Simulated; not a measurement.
# Li4O4H4Cl4, PBE: a self-consistent calculation at fixed positions

Program: an electronic-structure code (development build), plane waves with its own PAW datasets. The cell is a known structure type with other elements put in, then strained and with its atoms displaced. It was generated, and needn't be a real material.

## Input

Lengths are in Å, energies in eV and positions fractional. Keys for the starting density, mixing and convergence are left out.

```yaml
crystal:
  lattice:
    - [8.706885, -0.059881, 0.181862]
    - [-0.024822, 3.76201, -0.052399]
    - [0.133339, -0.092683, 6.604383]
  atoms:
    - { symbol: Li, position: [0.09273, 0.265477, 0.790483] }
    - { symbol: Li, position: [0.417874, 0.231328, 0.300599] }
    - { symbol: Li, position: [0.592054, 0.726744, 0.716988] }
    - { symbol: Li, position: [0.915562, 0.768638, 0.19698] }
    - { symbol: O, position: [0.03998, 0.246639, 0.109373] }
    - { symbol: O, position: [0.457973, 0.25877, 0.607559] }
    - { symbol: O, position: [0.539854, 0.758938, 0.382762] }
    - { symbol: O, position: [0.970202, 0.744343, 0.884167] }
    - { symbol: H, position: [0.119502, 0.237823, 0.216319] }
    - { symbol: H, position: [0.387359, 0.257284, 0.729477] }
    - { symbol: H, position: [0.596118, 0.749148, 0.273404] }
    - { symbol: H, position: [0.887364, 0.732176, 0.790566] }
    - { symbol: Cl, position: [0.826401, 0.242758, 0.56519] }
    - { symbol: Cl, position: [0.676434, 0.250646, 0.051722] }
    - { symbol: Cl, position: [0.308846, 0.724404, 0.93871] }
    - { symbol: Cl, position: [0.182036, 0.734085, 0.438518] }
kpoints:
  mp_grid: { grid: [2, 5, 3], shift: [0.5, 0.5, 0.0] }
magnetization:
  spin_polarized: false
scf:
  occupations: { method: fermi_dirac }
  lower_state_search: "off"
hamiltonian:
  pseudopotentials: { kind: paw }
  xc: pbe
basis:
  ecutwfc: 420
```

## Result

- Free energy: -7472.6778 eV per cell, -467.0424 eV per atom (its zero depends on the PAW datasets)
- Energy extrapolated to zero smearing: -7472.4482 eV per cell
- Valence electrons: 68
- k-points at the start of the run: 15
- Spin: not polarised

Electrons near each atom are the smooth valence density's integral over a sphere (radii in Å: Li 1.40, O 0.95, H 0.66, Cl 1.28). The spheres may overlap, only waves up to 11 Å⁻¹ are summed, and the values aren't ionic charges.

| Atom | Electrons |
|---|---|
| Li 1 | 2.61 |
| Li 2 | 2.65 |
| Li 3 | 2.46 |
| Li 4 | 2.60 |
| O 5 | 5.60 |
| O 6 | 5.62 |
| O 7 | 5.76 |
| O 8 | 5.65 |
| H 9 | 0.95 |
| H 10 | 1.00 |
| H 11 | 1.41 |
| H 12 | 1.06 |
| Cl 13 | 6.07 |
| Cl 14 | 6.09 |
| Cl 15 | 6.08 |
| Cl 16 | 6.07 |

Long-wave Fourier components of the smooth valence density, as its integral over the cell times exp(-iG·r), in electrons:

| h k l | d, Å | Re | Im |
|---|---|---|---|
| 1 0 0 | 8.701 | 0.43 | -0.91 |
| 0 0 1 | 6.598 | 0.46 | 0.51 |
| 1 0 1 | 5.364 | 10.1 | 0.84 |
| 1 0 -1 | 5.157 | 10.3 | -0.69 |
| 2 0 0 | 4.351 | 10.2 | -0.99 |
| 0 1 0 | 3.761 | -1.16 | -0.09 |
| 2 0 1 | 3.702 | -6.65 | -2.18 |
| 2 0 -1 | 3.566 | 5.89 | -0.84 |
| 1 -1 0 | 3.468 | -4.94 | 0.84 |
| 1 1 0 | 3.436 | 5.20 | 1.43 |
| 0 1 -1 | 3.307 | -0.79 | 1.79 |
| 0 0 2 | 3.299 | 6.19 | 0.61 |
| 0 1 1 | 3.229 | -0.08 | -1.29 |
| 1 0 2 | 3.127 | 6.72 | -0.92 |

This state isn't known to be the ground state.
